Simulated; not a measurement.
# N4Cl3NiMn3, r2SCAN: a self-consistent calculation at fixed positions

Program: an electronic-structure code (development build), plane waves with its own PAW datasets. The cell is a stack of two films. It was generated, and needn't be a real material.

## Input

Lengths are in Å, energies in eV and positions fractional. Keys for the starting density, mixing and convergence are left out.

```yaml
crystal:
  lattice:
    - [4.047472, 0.091864, -0.038172]
    - [-0.091864, -3.944544, 0.018591]
    - [-0.159196, -0.077535, 16.564279]
  atoms:
    - { symbol: "N", position: [0.452164, 0.235682, 0.178857] }
    - { symbol: "N", position: [0.42177, 0.22737, 0.415472] }
    - { symbol: "N", position: [0.435426, 0.237444, 0.659028] }
    - { symbol: Cl, position: [0.929888, 0.717715, 0.054878] }
    - { symbol: Cl, position: [0.952989, 0.713404, 0.298576] }
    - { symbol: Cl, position: [0.933451, 0.725907, 0.532364] }
    - { symbol: Ni, position: [0.238649, 0.642333, 0.928636] }
    - { symbol: Mn, position: [0.717079, 0.138231, 0.920129] }
    - { symbol: Mn, position: [0.712292, 0.615176, 0.802121] }
    - { symbol: Mn, position: [0.226221, 0.116486, 0.798969] }
    - { symbol: "N", position: [0.710271, 0.11693, 0.803959] }
kpoints:
  mp_grid: { grid: [5, 5, 1], shift: [0.5, 0.5, 0.5] }
magnetization:
  spin_polarized: false
scf:
  occupations: { method: gaussian, width: 0.2544 }
  lower_state_search: "off"
hamiltonian:
  pseudopotentials: { kind: paw }
  xc: r2scan
basis:
  ecutwfc: 500
```

## Result

- Free energy: -22317.7229 eV per cell, -2028.8839 eV per atom (its zero depends on the PAW datasets)
- Energy extrapolated to zero smearing: -22317.1960 eV per cell
- Valence electrons: 104
- k-points at the start of the run: 13
- Spin: not polarised

Electrons near each atom are the smooth valence density's integral over a sphere (radii in Å: N 1.02, Cl 1.28, Ni 1.38, Mn 1.40). The spheres may overlap, only waves up to 11 Å⁻¹ are summed, and the values aren't ionic charges.

| Atom | Electrons |
|---|---|
| N 1 | 3.94 |
| N 2 | 3.89 |
| N 3 | 4.04 |
| Cl 4 | 6.04 |
| Cl 5 | 5.83 |
| Cl 6 | 5.84 |
| Ni 7 | 17.16 |
| Mn 8 | 14.25 |
| Mn 9 | 14.50 |
| Mn 10 | 14.39 |
| N 11 | 4.96 |

Long-wave Fourier components of the smooth valence density, as its integral over the cell times exp(-iG·r), in electrons:

| h k l | d, Å | Re | Im |
|---|---|---|---|
| 0 0 1 | 16.562 | 32.6 | 37.2 |
| 0 0 2 | 8.281 | -5.14 | 38.2 |
| 0 0 3 | 5.521 | -17.9 | 10.8 |
| 0 0 4 | 4.140 | -0.42 | -4.06 |
| 1 0 0 | 4.044 | -0.81 | 0.98 |
| 1 0 -1 | 3.945 | 1.21 | 4.88 |
| 0 1 0 | 3.941 | -0.49 | 2.44 |
| 1 0 1 | 3.912 | -1.58 | -6.01 |
| 0 1 1 | 3.842 | 3.23 | 7.17 |
| 0 1 -1 | 3.827 | -6.03 | 0.94 |
| 1 0 -2 | 3.661 | 6.31 | -1.97 |
| 1 0 2 | 3.607 | 6.10 | -4.24 |
| 0 1 2 | 3.571 | -5.96 | 11.1 |
| 0 1 -2 | 3.547 | -3.31 | 9.80 |

This state isn't known to be the ground state.
